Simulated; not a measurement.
# HfF3, B3LYP: a self-consistent calculation at fixed positions

Program: an electronic-structure code (development build), plane waves with its own PAW datasets. The system is an isolated atom, molecule or cluster in a periodic box.

## Input

Lengths are in Å, energies in eV and positions fractional. Keys for the starting density, mixing and convergence are left out.

```yaml
crystal:
  lattice:
    - [14.914151, 0.0, 0.0]
    - [0.0, 14.914151, 0.0]
    - [0.0, 0.0, 14.914151]
  atoms:
    - { symbol: Hf, position: [0.5, 0.5, 0.5] }
    - { symbol: F, position: [0.659838601, 0.5, 0.5] }
    - { symbol: F, position: [0.420080699, 0.638424289, 0.5] }
    - { symbol: F, position: [0.420080699, 0.361575711, 0.5] }
kpoints:
  mp_grid: { grid: [1, 1, 1], shift: [0, 0, 0] }
magnetization:
  spin_polarized: false
scf:
  occupations: { method: fermi_dirac, width: 0.0945 }
hamiltonian:
  pseudopotentials: { kind: paw }
  xc: b3lyp
basis:
  ecutwfc: 420
```

## Result

- Free energy: -18164.3433 eV per cell, -4541.0858 eV per atom (its zero depends on the PAW datasets)
- Valence electrons: 47
- k-points at the start of the run: 1
- Spin: not polarised

Electrons near each atom are the smooth valence density's integral over a sphere (radii in Å: Hf 1.40, F 0.96). The spheres may overlap, only waves up to 11 Å⁻¹ are summed, and the values aren't ionic charges.

| Atom | Electrons |
|---|---|
| Hf 1 | 23.21 |
| F 2 | 6.59 |
| F 3 | 6.59 |
| F 4 | 6.59 |

Long-wave Fourier components of the smooth valence density, as its integral over the cell times exp(-iG·r), in electrons:

| h k l | d, Å | Re | Im |
|---|---|---|---|
| 0 0 1 | 14.914 | -46.3 | 0.00 |
| 0 1 0 | 14.914 | -41.1 | 0.00 |
| 1 0 0 | 14.914 | -41.1 | -0.87 |
| 0 1 1 | 10.546 | 40.4 | 0.00 |
| 0 1 -1 | 10.546 | 40.4 | 0.00 |
| 1 0 1 | 10.546 | 40.4 | 0.86 |
| 1 0 -1 | 10.546 | 40.4 | 0.86 |
| 1 1 0 | 10.546 | 35.9 | -1.62 |
| 1 -1 0 | 10.546 | 35.9 | -1.62 |
| 1 1 1 | 8.611 | -35.3 | 1.59 |
| 1 1 -1 | 8.611 | -35.3 | 1.59 |
| 1 -1 1 | 8.611 | -35.3 | 1.59 |
| 1 -1 -1 | 8.611 | -35.3 | 1.59 |
| 0 0 2 | 7.457 | 44.2 | 0.00 |

This state isn't known to be the ground state.
